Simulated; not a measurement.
# Nb2P2O10, a composed functional: a self-consistent calculation at fixed positions

Program: an electronic-structure code (development build), plane waves with its own PAW datasets. The cell is disordered. It was generated, and needn't be a real material.

## Input

Lengths are in Å, energies in eV and positions fractional. Keys for the starting density, mixing and convergence are left out.

```yaml
crystal:
  lattice:
    - [6.05168, 0.694851, -0.572565]
    - [-0.088087, 5.592025, -0.446297]
    - [-0.021908, -0.421349, 5.571887]
  atoms:
    - { symbol: Nb, position: [0.618525, 0.914044, 0.252879] }
    - { symbol: Nb, position: [0.08577, 0.923701, 0.656661] }
    - { symbol: P, position: [0.918634, 0.451521, 0.295361] }
    - { symbol: P, position: [0.688151, 0.356957, 0.627342] }
    - { symbol: O, position: [0.431616, 0.37985, 0.298253] }
    - { symbol: O, position: [0.484212, 0.378606, 0.952206] }
    - { symbol: O, position: [0.131578, 0.009659, 0.152912] }
    - { symbol: O, position: [0.800463, 0.178382, 0.968646] }
    - { symbol: O, position: [0.97003, 0.67721, 0.999747] }
    - { symbol: O, position: [0.071069, 0.438552, 0.712027] }
    - { symbol: O, position: [0.183384, 0.329295, 0.029447] }
    - { symbol: O, position: [0.247168, 0.678995, 0.223235] }
    - { symbol: O, position: [0.519343, 0.009445, 0.723903] }
    - { symbol: O, position: [0.474127, 0.684109, 0.807766] }
kpoints:
  mp_grid: { grid: [3, 3, 4], shift: [0.5, 0.5, 0.0] }
magnetization:
  spin_polarized: false
scf:
  occupations: { method: gaussian, width: 0.2219 }
  lower_state_search: "off"
hamiltonian:
  pseudopotentials: { kind: paw }
  xc: { exchange: rpw86, correlation: lda }
basis:
  ecutwfc: 420
```

## Result

- Free energy: -16618.4888 eV per cell, -1187.0349 eV per atom (its zero depends on the PAW datasets)
- Energy extrapolated to zero smearing: -16618.3290 eV per cell
- Valence electrons: 96
- k-points at the start of the run: 19
- Spin: not polarised

Electrons near each atom are the smooth valence density's integral over a sphere (radii in Å: Nb 1.40, P 1.39, O 0.95). The spheres may overlap, only waves up to 11 Å⁻¹ are summed, and the values aren't ionic charges.

| Atom | Electrons |
|---|---|
| Nb 1 | 10.60 |
| Nb 2 | 10.54 |
| P 3 | 3.94 |
| P 4 | 3.96 |
| O 5 | 5.34 |
| O 6 | 5.26 |
| O 7 | 5.31 |
| O 8 | 5.39 |
| O 9 | 5.34 |
| O 10 | 5.34 |
| O 11 | 5.27 |
| O 12 | 5.30 |
| O 13 | 5.34 |
| O 14 | 5.33 |

Long-wave Fourier components of the smooth valence density, as its integral over the cell times exp(-iG·r), in electrons:

| h k l | d, Å | Re | Im |
|---|---|---|---|
| 1 0 0 | 6.059 | -0.16 | -6.84 |
| 0 1 0 | 5.521 | 2.96 | 1.02 |
| 0 0 1 | 5.498 | 14.3 | -0.08 |
| 1 1 0 | 4.278 | 3.49 | 7.58 |
| 1 0 -1 | 4.270 | 1.33 | -5.71 |
| 0 1 -1 | 4.213 | -6.89 | -4.47 |
| 1 -1 0 | 3.909 | -2.94 | 3.63 |
| 1 0 1 | 3.899 | 0.76 | 2.79 |
| 1 1 -1 | 3.708 | -6.10 | -0.14 |
| 0 1 1 | 3.641 | -3.39 | -4.23 |
| 1 -1 1 | 3.254 | 6.21 | 0.55 |
| 1 -1 -1 | 3.122 | -0.83 | 6.66 |
| 1 1 1 | 3.120 | 5.37 | 6.99 |
| 2 0 0 | 3.030 | 14.3 | -14.4 |

This state isn't known to be the ground state.
